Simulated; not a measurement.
# C2H8N4O2, PBE: a self-consistent calculation at fixed positions

Program: an electronic-structure code (development build), plane waves with its own PAW datasets. The cell matches entry 9017317 of the Crystallography Open Database, at 0.989 times its volume per atom.

## Input

Lengths are in Å, energies in eV and positions fractional. Keys for the starting density, mixing and convergence are left out.

```yaml
crystal:
  lattice:
    - [5.550073, 0.0, 0.0]
    - [0.0, 5.550073, 0.0]
    - [0.0, 0.0, 4.671228]
  atoms:
    - { symbol: C, position: [0.0, 0.5, 0.3265] }
    - { symbol: C, position: [0.5, 0.0, 0.6735] }
    - { symbol: H, position: [0.2569, 0.7569, 0.2832] }
    - { symbol: H, position: [0.7569, 0.7431, 0.7168] }
    - { symbol: H, position: [0.7431, 0.2431, 0.2832] }
    - { symbol: H, position: [0.2431, 0.2569, 0.7168] }
    - { symbol: H, position: [0.1438, 0.6438, 0.9629] }
    - { symbol: H, position: [0.6438, 0.8562, 0.0371] }
    - { symbol: H, position: [0.8562, 0.3562, 0.9629] }
    - { symbol: H, position: [0.3562, 0.1438, 0.0371] }
    - { symbol: "N", position: [0.1455, 0.6455, 0.1771] }
    - { symbol: "N", position: [0.6455, 0.8545, 0.8229] }
    - { symbol: "N", position: [0.8545, 0.3545, 0.1771] }
    - { symbol: "N", position: [0.3545, 0.1455, 0.8229] }
    - { symbol: O, position: [0.0, 0.5, 0.5954] }
    - { symbol: O, position: [0.5, 0.0, 0.4046] }
kpoints:
  mp_grid: { grid: [3, 3, 4], shift: [0.5, 0.5, 0.5] }
magnetization:
  spin_polarized: false
scf:
  occupations: { method: methfessel_paxton, width: 0.0636 }
  lower_state_search: "off"
hamiltonian:
  pseudopotentials: { kind: paw }
  xc: pbe
basis:
  ecutwfc: 420
```

## Result

- Free energy: -3303.1051 eV per cell, -206.4441 eV per atom (its zero depends on the PAW datasets)
- Energy extrapolated to zero smearing: -3303.1051 eV per cell
- Valence electrons: 48
- k-points at the start of the run: 6
- Spin: not polarised

Electrons near each atom are the smooth valence density's integral over a sphere (radii in Å: C 1.06, H 0.66, N 1.02, O 0.95). The spheres may overlap, only waves up to 11 Å⁻¹ are summed, and the values aren't ionic charges.

| Atom | Electrons |
|---|---|
| C 1 | 5.66 |
| C 2 | 5.66 |
| H 3 | 0.97 |
| H 4 | 0.97 |
| H 5 | 0.97 |
| H 6 | 0.97 |
| H 7 | 0.98 |
| H 8 | 0.98 |
| H 9 | 0.98 |
| H 10 | 0.98 |
| N 11 | 5.68 |
| N 12 | 5.68 |
| N 13 | 5.68 |
| N 14 | 5.68 |
| O 15 | 5.98 |
| O 16 | 5.98 |

Long-wave Fourier components of the smooth valence density, as its integral over the cell times exp(-iG·r), in electrons:

| h k l | d, Å | Re | Im |
|---|---|---|---|
| 0 0 1 | 4.671 | -1.65 | 0.00 |
| 1 1 0 | 3.925 | -22.4 | 0.00 |
| 1 -1 0 | 3.925 | -22.4 | 0.00 |
| 0 1 1 | 3.574 | 0.00 | 6.83 |
| 0 1 -1 | 3.574 | 0.00 | -6.83 |
| 1 0 1 | 3.574 | 0.00 | -6.83 |
| 1 0 -1 | 3.574 | 0.00 | 6.83 |
| 1 1 1 | 3.005 | 6.31 | -9.68 |
| 1 1 -1 | 3.005 | 6.31 | 9.68 |
| 1 -1 1 | 3.005 | 6.31 | 9.68 |
| 1 -1 -1 | 3.005 | 6.31 | -9.68 |
| 0 2 0 | 2.775 | 6.53 | 0.00 |
| 2 0 0 | 2.775 | 6.53 | 0.00 |
| 1 2 0 | 2.482 | -10.3 | 0.00 |

This state isn't known to be the ground state.
